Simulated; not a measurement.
# BiRbF6, a composed functional: a self-consistent calculation at fixed positions

Program: an electronic-structure code (development build), plane waves with its own PAW datasets. The cell is strained, with displaced atoms. It was generated, and needn't be a real material.

## Input

Lengths are in Å, energies in eV and positions fractional. Keys for the starting density, mixing and convergence are left out.

```yaml
crystal:
  lattice:
    - [3.963373, 2.297036, 2.706901]
    - [-3.922181, 2.279517, 2.661332]
    - [0.005424, -4.599525, 2.703556]
  atoms:
    - { symbol: Bi, position: [0.99098, 0.992134, 0.011708] }
    - { symbol: Rb, position: [0.487745, 0.529084, 0.5029] }
    - { symbol: F, position: [0.700672, 0.785927, 0.120817] }
    - { symbol: F, position: [0.1562, 0.750684, 0.808806] }
    - { symbol: F, position: [0.787638, 0.082418, 0.742839] }
    - { symbol: F, position: [0.268627, 0.212124, 0.904644] }
    - { symbol: F, position: [0.934099, 0.272873, 0.214224] }
    - { symbol: F, position: [0.226933, 0.897861, 0.327562] }
kpoints:
  mp_grid: { grid: [4, 4, 4], shift: [0.0, 0.0, 0.0] }
magnetization:
  spin_polarized: false
scf:
  occupations: { method: gaussian, width: 0.0343 }
  lower_state_search: "off"
hamiltonian:
  pseudopotentials: { kind: paw }
  xc:
    exchange: { pbe: { weight: 1.0, kappa: 0.887, mu: 0.1094 } }
    correlation: pbe
basis:
  ecutwfc: 420
```

## Result

- Free energy: -20186.3512 eV per cell, -2523.2939 eV per atom (its zero depends on the PAW datasets)
- Energy extrapolated to zero smearing: -20186.3512 eV per cell
- Valence electrons: 66
- k-points at the start of the run: 36
- Spin: not polarised

Electrons near each atom are the smooth valence density's integral over a sphere (radii in Å: Bi 1.40, Rb 1.40, F 0.96). The spheres may overlap, only waves up to 11 Å⁻¹ are summed, and the values aren't ionic charges.

| Atom | Electrons |
|---|---|
| Bi 1 | 14.10 |
| Rb 2 | 7.44 |
| F 3 | 6.70 |
| F 4 | 6.72 |
| F 5 | 6.79 |
| F 6 | 6.73 |
| F 7 | 6.82 |
| F 8 | 6.65 |

Long-wave Fourier components of the smooth valence density, as its integral over the cell times exp(-iG·r), in electrons:

| h k l | d, Å | Re | Im |
|---|---|---|---|
| 0 0 1 | 5.254 | 15.3 | -1.07 |
| 1 0 0 | 5.244 | 14.1 | -3.19 |
| 0 1 0 | 5.181 | 17.9 | 2.52 |
| 1 0 -1 | 3.976 | 11.9 | 3.01 |
| 0 1 -1 | 3.960 | 12.3 | -2.76 |
| 1 -1 0 | 3.943 | 13.1 | 4.70 |
| 1 0 1 | 3.494 | 17.0 | -0.14 |
| 1 1 0 | 3.473 | 16.6 | -3.08 |
| 0 1 1 | 3.467 | 15.2 | -0.82 |
| 1 1 -1 | 3.161 | 10.5 | -1.37 |
| 1 -1 1 | 3.160 | 11.5 | -0.09 |
| 1 -1 -1 | 3.147 | 9.73 | 2.90 |
| 1 1 1 | 2.690 | -18.9 | 4.87 |
| 0 0 2 | 2.627 | -3.91 | 3.50 |

This state isn't known to be the ground state.
